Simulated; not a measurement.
# Cs2Zr2Cu2Se6, LDA: a self-consistent calculation at fixed positions

Program: an electronic-structure code (development build), plane waves with its own PAW datasets. The cell is a slab in vacuum. It was generated, and needn't be a real material.

## Input

Lengths are in Å, energies in eV and positions fractional. Keys for the starting density, mixing and convergence are left out.

```yaml
crystal:
  lattice:
    - [8.21273, 0.0, 0.0]
    - [-0.427003, 10.355831, 0.0]
    - [0.0, 0.0, 20.14693646]
  atoms:
    - { symbol: Cs, position: [0.611999, 0.762004, 0.57809963] }
    - { symbol: Cs, position: [0.51735, 0.264979, 0.4762965] }
    - { symbol: Zr, position: [0.027822, 0.998968, 0.43866168] }
    - { symbol: Zr, position: [0.006271, 0.510977, 0.43830471] }
    - { symbol: Cu, position: [0.134731, 0.755847, 0.5334623], spin: 1.0 }
    - { symbol: Cu, position: [0.982788, 0.260434, 0.53483374], spin: 1.0 }
    - { symbol: Se, position: [0.283255, 0.960295, 0.51214929] }
    - { symbol: Se, position: [0.851702, 0.462839, 0.54945323] }
    - { symbol: Se, position: [0.850024, 0.052268, 0.54691424] }
    - { symbol: Se, position: [0.301038, 0.572609, 0.50833974] }
    - { symbol: Se, position: [0.902899, 0.747794, 0.44494603] }
    - { symbol: Se, position: [0.124179, 0.24544, 0.42190037] }
kpoints:
  mp_grid: { grid: [3, 2, 1], shift: [0.5, 0.0, 0.0] }
magnetization:
  spin_polarized: true
scf:
  occupations: { method: methfessel_paxton, width: 0.0551 }
hamiltonian:
  pseudopotentials: { kind: paw }
  xc: lda
efield:
  axis: 3
  dipole_correction: true
basis:
  ecutwfc: 420
```

## Result

- Free energy: -64580.9083 eV per cell, -5381.7424 eV per atom (its zero depends on the PAW datasets)
- Energy extrapolated to zero smearing: -64580.9083 eV per cell
- Valence electrons: 176
- k-points at the start of the run: 4
- Spin: collinear, with every site's spin moment under 0.01 μB

Electrons near each atom are the smooth valence density's integral over a sphere (radii in Å: Cs 1.40, Zr 1.40, Cu 1.40, Se 1.40). The spheres may overlap, only waves up to 11 Å⁻¹ are summed, and the values aren't ionic charges.

| Atom | Electrons |
|---|---|
| Cs 1 | 6.67 |
| Cs 2 | 6.67 |
| Zr 3 | 9.89 |
| Zr 4 | 9.84 |
| Cu 5 | 18.35 |
| Cu 6 | 18.41 |
| Se 7 | 14.97 |
| Se 8 | 14.98 |
| Se 9 | 14.97 |
| Se 10 | 14.90 |
| Se 11 | 15.05 |
| Se 12 | 15.01 |

Long-wave Fourier components of the smooth valence density, as its integral over the cell times exp(-iG·r), in electrons:

| h k l | d, Å | Re | Im |
|---|---|---|---|
| 0 0 1 | 20.147 | -166 | 0.72 |
| 0 1 0 | 10.356 | 0.30 | 2.89 |
| 0 0 2 | 10.073 | 138 | -3.25 |
| 0 1 1 | 9.210 | -4.61 | -3.14 |
| 0 1 -1 | 9.210 | 4.05 | -3.53 |
| 1 0 0 | 8.206 | 71.2 | -15.2 |
| 1 0 1 | 7.600 | -74.4 | 8.55 |
| 1 0 -1 | 7.600 | -58.4 | 22.6 |
| 0 1 2 | 7.221 | 6.73 | 4.15 |
| 0 1 -2 | 7.221 | -6.25 | 4.94 |
| 0 0 3 | 6.716 | -100 | 8.58 |
| 1 -1 0 | 6.564 | -8.73 | 6.04 |
| 1 0 2 | 6.362 | 66.3 | -5.89 |
| 1 0 -2 | 6.362 | 39.7 | -27.3 |

This state isn't known to be the ground state.
